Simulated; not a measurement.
# WZn17O18, PBE: a self-consistent calculation at fixed positions

Program: an electronic-structure code (development build), plane waves with its own PAW datasets. The cell is a crystal's, with a point defect. It was generated, and needn't be a real material.

## Input

Lengths are in Å, energies in eV and positions fractional. Keys for the starting density, mixing and convergence are left out.

```yaml
crystal:
  lattice:
    - [9.79642747, 0.0, 0.0]
    - [-4.89821373, 8.48395505, 0.0]
    - [0.0, 0.0, 5.27374345]
  atoms:
    - { symbol: W, position: [0.111111111, 0.888888889, 0.0], spin: 2.0 }
    - { symbol: Zn, position: [0.111111111, 0.222222222, 0.0] }
    - { symbol: Zn, position: [0.111111111, 0.555555556, 0.0] }
    - { symbol: Zn, position: [0.444444444, 0.888888889, 0.0] }
    - { symbol: Zn, position: [0.444444444, 0.222222222, 0.0] }
    - { symbol: Zn, position: [0.444444444, 0.555555556, 0.0] }
    - { symbol: Zn, position: [0.777777778, 0.888888889, 0.0] }
    - { symbol: Zn, position: [0.777777778, 0.222222222, 0.0] }
    - { symbol: Zn, position: [0.777777778, 0.555555556, 0.0] }
    - { symbol: Zn, position: [0.222222222, 0.777777778, 0.5] }
    - { symbol: Zn, position: [0.222222222, 0.111111111, 0.5] }
    - { symbol: Zn, position: [0.222222222, 0.444444444, 0.5] }
    - { symbol: Zn, position: [0.555555556, 0.777777778, 0.5] }
    - { symbol: Zn, position: [0.555555556, 0.111111111, 0.5] }
    - { symbol: Zn, position: [0.555555556, 0.444444444, 0.5] }
    - { symbol: Zn, position: [0.888888889, 0.777777778, 0.5] }
    - { symbol: Zn, position: [0.888888889, 0.111111111, 0.5] }
    - { symbol: Zn, position: [0.888888889, 0.444444444, 0.5] }
    - { symbol: O, position: [0.111111111, 0.888888889, 0.379] }
    - { symbol: O, position: [0.111111111, 0.222222222, 0.379] }
    - { symbol: O, position: [0.111111111, 0.555555556, 0.379] }
    - { symbol: O, position: [0.444444444, 0.888888889, 0.379] }
    - { symbol: O, position: [0.444444444, 0.222222222, 0.379] }
    - { symbol: O, position: [0.444444444, 0.555555556, 0.379] }
    - { symbol: O, position: [0.777777778, 0.888888889, 0.379] }
    - { symbol: O, position: [0.777777778, 0.222222222, 0.379] }
    - { symbol: O, position: [0.777777778, 0.555555556, 0.379] }
    - { symbol: O, position: [0.222222222, 0.777777778, 0.879] }
    - { symbol: O, position: [0.222222222, 0.111111111, 0.879] }
    - { symbol: O, position: [0.222222222, 0.444444444, 0.879] }
    - { symbol: O, position: [0.555555556, 0.777777778, 0.879] }
    - { symbol: O, position: [0.555555556, 0.111111111, 0.879] }
    - { symbol: O, position: [0.555555556, 0.444444444, 0.879] }
    - { symbol: O, position: [0.888888889, 0.777777778, 0.879] }
    - { symbol: O, position: [0.888888889, 0.111111111, 0.879] }
    - { symbol: O, position: [0.888888889, 0.444444444, 0.879] }
kpoints:
  mp_grid: { grid: [2, 2, 4], shift: [0.0, 0.0, 0.5] }
magnetization:
  spin_polarized: true
scf:
  occupations: { method: fermi_dirac, width: 0.0439 }
hamiltonian:
  pseudopotentials: { kind: paw }
  xc: pbe
basis:
  ecutwfc: 420
total_charge: 2
```

## Result

- Free energy: -77043.3016 eV per cell, -2140.0917 eV per atom (its zero depends on the PAW datasets)
- Energy extrapolated to zero smearing: -77043.2919 eV per cell
- Valence electrons: 324
- k-points at the start of the run: 4
- Spin: collinear

Electrons near each atom are the smooth valence density's integral over a sphere (radii in Å: W 1.40, Zn 1.40, O 0.95). The spheres may overlap, only waves up to 11 Å⁻¹ are summed, and the values aren't ionic charges. The spin moments are the program's own, from other spheres that don't overlap.

| Atom | Electrons | Spin moment, μB |
|---|---|---|
| W 1 | 12.64 | 0.82 |
| Zn 2 | 11.70 | 0.00 |
| Zn 3 | 11.70 | 0.00 |
| Zn 4 | 11.70 | 0.00 |
| Zn 5 | 11.70 | 0.00 |
| Zn 6 | 11.72 | 0.00 |
| Zn 7 | 11.70 | 0.00 |
| Zn 8 | 11.70 | 0.00 |
| Zn 9 | 11.70 | 0.00 |
| Zn 10 | 11.71 | 0.01 |
| Zn 11 | 11.71 | 0.01 |
| Zn 12 | 11.70 | 0.00 |
| Zn 13 | 11.70 | 0.00 |
| Zn 14 | 11.71 | 0.00 |
| Zn 15 | 11.70 | 0.00 |
| Zn 16 | 11.71 | 0.01 |
| Zn 17 | 11.71 | 0.00 |
| Zn 18 | 11.71 | 0.00 |
| O 19 | 5.74 | 0.06 |
| O 20 | 5.68 | 0.00 |
| O 21 | 5.68 | 0.00 |
| O 22 | 5.68 | 0.00 |
| O 23 | 5.68 | 0.00 |
| O 24 | 5.68 | 0.00 |
| O 25 | 5.68 | 0.00 |
| O 26 | 5.68 | 0.00 |
| O 27 | 5.68 | 0.00 |
| O 28 | 5.73 | 0.05 |
| O 29 | 5.73 | 0.05 |
| O 30 | 5.68 | 0.00 |
| O 31 | 5.68 | 0.00 |
| O 32 | 5.68 | 0.00 |
| O 33 | 5.68 | 0.00 |
| O 34 | 5.73 | 0.05 |
| O 35 | 5.68 | 0.00 |
| O 36 | 5.68 | 0.00 |

Long-wave Fourier components of the smooth valence density, as its integral over the cell times exp(-iG·r), in electrons:

| h k l | d, Å | Re | Im |
|---|---|---|---|
| 0 1 0 | 8.484 | 0.80 | 0.64 |
| 1 0 0 | 8.484 | 0.80 | -0.64 |
| 1 -1 0 | 8.484 | 0.15 | -1.01 |
| 0 0 1 | 5.274 | 0.27 | -0.17 |
| 1 1 0 | 4.898 | 0.23 | 0.00 |
| 1 -2 0 | 4.898 | -0.11 | -0.20 |
| 2 -1 0 | 4.898 | -0.11 | -0.20 |
| 0 1 1 | 4.479 | 0.09 | -0.01 |
| 0 1 -1 | 4.479 | -0.03 | 0.02 |
| 1 0 1 | 4.479 | -0.03 | -0.02 |
| 1 0 -1 | 4.479 | 0.09 | 0.01 |
| 1 -1 1 | 4.479 | -0.05 | -0.08 |
| 1 -1 -1 | 4.479 | 0.03 | 0.01 |
| 0 2 0 | 4.242 | 0.20 | -0.23 |

This state isn't known to be the ground state.
